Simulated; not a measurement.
# Cs2PdCl4, PBE: a self-consistent calculation at fixed positions

Program: an electronic-structure code (development build), plane waves with its own PAW datasets. The cell is strained, with displaced atoms. It was generated, and needn't be a real material.

## Input

Lengths are in Å, energies in eV and positions fractional. Keys for the starting density, mixing and convergence are left out.

```yaml
crystal:
  lattice:
    - [7.580312, 0.117888, 0.060833]
    - [0.117888, 7.712118, 0.07291]
    - [0.038384, 0.046005, 4.583398]
  atoms:
    - { symbol: Cs, position: [0.023657, 0.514967, 0.391388] }
    - { symbol: Cs, position: [0.503758, 0.97091, 0.48817] }
    - { symbol: Pd, position: [0.960734, 0.014935, 0.001538] }
    - { symbol: Cl, position: [0.248291, 0.212755, 0.027644] }
    - { symbol: Cl, position: [0.767813, 0.242387, 0.98887] }
    - { symbol: Cl, position: [0.751305, 0.775986, 0.035875] }
    - { symbol: Cl, position: [0.218207, 0.788777, 0.030073] }
kpoints:
  mp_grid: { grid: [3, 3, 4], shift: [0.5, 0.0, 0.0] }
magnetization:
  spin_polarized: false
scf:
  occupations: { method: cold, width: 0.0312 }
  lower_state_search: "off"
hamiltonian:
  pseudopotentials: { kind: paw }
  xc: pbe
basis:
  ecutwfc: 420
```

## Result

- Free energy: -22641.2188 eV per cell, -3234.4598 eV per atom (its zero depends on the PAW datasets)
- Energy extrapolated to zero smearing: -22641.2188 eV per cell
- Valence electrons: 64
- k-points at the start of the run: 19
- Spin: not polarised

Electrons near each atom are the smooth valence density's integral over a sphere (radii in Å: Cs 1.40, Pd 1.40, Cl 1.28). The spheres may overlap, only waves up to 11 Å⁻¹ are summed, and the values aren't ionic charges.

| Atom | Electrons |
|---|---|
| Cs 1 | 6.70 |
| Cs 2 | 6.70 |
| Pd 3 | 17.06 |
| Cl 4 | 6.13 |
| Cl 5 | 6.24 |
| Cl 6 | 6.19 |
| Cl 7 | 6.18 |

Long-wave Fourier components of the smooth valence density, as its integral over the cell times exp(-iG·r), in electrons:

| h k l | d, Å | Re | Im |
|---|---|---|---|
| 0 1 0 | 7.708 | 20.9 | 0.35 |
| 1 0 0 | 7.577 | 18.1 | 3.17 |
| 1 1 0 | 5.488 | 3.36 | 1.85 |
| 1 -1 0 | 5.323 | 2.86 | 4.78 |
| 0 0 1 | 4.582 | 25.9 | -6.66 |
| 0 1 1 | 3.972 | 17.7 | -0.76 |
| 1 0 1 | 3.949 | 14.5 | 0.94 |
| 0 1 -1 | 3.906 | 14.0 | -4.41 |
| 1 0 -1 | 3.894 | 17.1 | 6.58 |
| 0 2 0 | 3.854 | 4.52 | -0.60 |
| 2 0 0 | 3.788 | 2.47 | 4.11 |
| 1 1 1 | 3.562 | 20.6 | 4.93 |
| 1 2 0 | 3.478 | 10.6 | -2.25 |
| 1 -1 -1 | 3.476 | 19.2 | 0.55 |

This state isn't known to be the ground state.
